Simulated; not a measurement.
# Li2N2O6, r2SCAN: a self-consistent calculation at fixed positions

Program: an electronic-structure code (development build), plane waves with its own PAW datasets. The cell is strained, with displaced atoms. It was generated, and needn't be a real material.

## Input

Lengths are in Å, energies in eV and positions fractional. Keys for the starting density, mixing and convergence are left out.

```yaml
crystal:
  lattice:
    - [1.813068, -4.125474, -0.156059]
    - [-0.043149, 2.310368, -3.759118]
    - [5.443439, -0.011393, 0.055868]
  atoms:
    - { symbol: Li, position: [0.991673, 0.991242, 0.011531] }
    - { symbol: Li, position: [0.986588, 0.489296, 0.493224] }
    - { symbol: "N", position: [0.491215, 0.742991, 0.760289] }
    - { symbol: "N", position: [0.507231, 0.259194, 0.245899] }
    - { symbol: O, position: [0.969155, 0.768003, 0.758427] }
    - { symbol: O, position: [0.494887, 0.234755, 0.751967] }
    - { symbol: O, position: [0.03871, 0.268766, 0.754229] }
    - { symbol: O, position: [0.022073, 0.244657, 0.240206] }
    - { symbol: O, position: [0.506184, 0.77868, 0.246498] }
    - { symbol: O, position: [0.000248, 0.748469, 0.2676] }
kpoints:
  mp_grid: { grid: [5, 5, 4], shift: [0.0, 0.0, 0.0] }
magnetization:
  spin_polarized: false
scf:
  occupations: { method: fermi_dirac, width: 0.0317 }
  lower_state_search: "off"
hamiltonian:
  pseudopotentials: { kind: paw }
  xc: r2scan
basis:
  ecutwfc: 500
```

## Result

- Free energy: -4557.8000 eV per cell, -455.7800 eV per atom (its zero depends on the PAW datasets)
- Energy extrapolated to zero smearing: -4557.7854 eV per cell
- Valence electrons: 52
- k-points at the start of the run: 51
- Spin: not polarised

Electrons near each atom are the smooth valence density's integral over a sphere (radii in Å: Li 1.40, N 1.02, O 0.95). The spheres may overlap, only waves up to 11 Å⁻¹ are summed, and the values aren't ionic charges.

| Atom | Electrons |
|---|---|
| Li 1 | 6.88 |
| Li 2 | 6.00 |
| N 3 | 3.96 |
| N 4 | 3.96 |
| O 5 | 5.30 |
| O 6 | 5.26 |
| O 7 | 5.27 |
| O 8 | 5.33 |
| O 9 | 5.26 |
| O 10 | 5.30 |

Long-wave Fourier components of the smooth valence density, as its integral over the cell times exp(-iG·r), in electrons:

| h k l | d, Å | Re | Im |
|---|---|---|---|
| 0 0 1 | 4.880 | 0.71 | -0.28 |
| 0 1 0 | 3.853 | 1.07 | -0.07 |
| 1 0 1 | 3.817 | -0.07 | -0.53 |
| 1 -1 0 | 3.671 | 1.85 | 0.03 |
| 1 0 0 | 3.603 | 6.53 | -0.60 |
| 1 -1 1 | 3.388 | 6.55 | 2.32 |
| 0 1 1 | 3.370 | 6.54 | -0.78 |
| 0 1 -1 | 2.766 | 1.47 | 0.23 |
| 1 0 2 | 2.633 | 1.47 | 1.70 |
| 1 -1 -1 | 2.623 | 1.57 | -0.47 |
| 0 0 2 | 2.440 | -22.3 | 0.93 |
| 1 0 -1 | 2.429 | -0.40 | 0.28 |
| 1 -1 2 | 2.331 | -0.15 | -0.48 |
| 1 1 1 | 2.326 | 0.80 | -1.06 |

This state isn't known to be the ground state.
